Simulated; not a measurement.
# K2SiF6, a composed functional: a self-consistent calculation at fixed positions

Program: an electronic-structure code (development build), plane waves with its own PAW datasets. The cell matches entry 9011290 of the Crystallography Open Database, at 0.981 times its volume per atom.

## Input

Lengths are in Å, energies in eV and positions fractional. Keys for the starting density, mixing and convergence are left out.

```yaml
crystal:
  lattice:
    - [0.0, 4.04514054, 4.04514054]
    - [4.04514054, 0.0, 4.04514054]
    - [4.04514054, 4.04514054, 0.0]
  atoms:
    - { symbol: K, position: [0.25, 0.25, 0.25] }
    - { symbol: K, position: [0.75, 0.75, 0.75] }
    - { symbol: Si, position: [0.0, 0.0, 0.0] }
    - { symbol: F, position: [0.7933, 0.2067, 0.2067] }
    - { symbol: F, position: [0.2067, 0.7933, 0.2067] }
    - { symbol: F, position: [0.2067, 0.7933, 0.7933] }
    - { symbol: F, position: [0.7933, 0.2067, 0.7933] }
    - { symbol: F, position: [0.2067, 0.2067, 0.7933] }
    - { symbol: F, position: [0.7933, 0.7933, 0.2067] }
kpoints:
  mp_grid: { grid: [4, 4, 4], shift: [0.0, 0.0, 0.0] }
magnetization:
  spin_polarized: false
scf:
  occupations: { method: fermi_dirac }
  lower_state_search: "off"
hamiltonian:
  pseudopotentials: { kind: paw }
  xc:
    exchange: { pbe: { weight: 1.0, kappa: 0.877, mu: 0.1286 } }
    correlation: pbe
basis:
  ecutwfc: 420
```

## Result

- Free energy: -8458.6581 eV per cell, -939.8509 eV per atom (its zero depends on the PAW datasets)
- Energy extrapolated to zero smearing: -8458.6581 eV per cell
- Valence electrons: 64
- k-points at the start of the run: 8
- Spin: not polarised

Electrons near each atom are the smooth valence density's integral over a sphere (radii in Å: K 1.40, Si 1.40, F 0.96). The spheres may overlap, only waves up to 11 Å⁻¹ are summed, and the values aren't ionic charges.

| Atom | Electrons |
|---|---|
| K 1 | 7.82 |
| K 2 | 7.82 |
| Si 3 | 8.64 |
| F 4 | 6.81 |
| F 5 | 6.81 |
| F 6 | 6.81 |
| F 7 | 6.81 |
| F 8 | 6.81 |
| F 9 | 6.81 |

Long-wave Fourier components of the smooth valence density, as its integral over the cell times exp(-iG·r), in electrons:

| h k l | d, Å | Re | Im |
|---|---|---|---|
| 0 0 1 | 4.671 | 12.3 | 0.00 |
| 0 1 0 | 4.671 | 12.3 | 0.00 |
| 1 0 0 | 4.671 | 12.3 | 0.00 |
| 1 1 1 | 4.671 | 12.3 | 0.00 |
| 0 1 1 | 4.045 | 3.31 | 0.00 |
| 1 0 1 | 4.045 | 3.31 | 0.00 |
| 1 1 0 | 4.045 | 3.31 | 0.00 |
| 0 1 -1 | 2.860 | 2.82 | 0.00 |
| 1 0 -1 | 2.860 | 2.82 | 0.00 |
| 1 1 2 | 2.860 | 2.82 | 0.00 |
| 1 2 1 | 2.860 | 2.82 | 0.00 |
| 1 -1 0 | 2.860 | 2.82 | 0.00 |
| 2 1 1 | 2.860 | 2.82 | 0.00 |
| 0 1 2 | 2.439 | -1.45 | 0.00 |

This state isn't known to be the ground state.
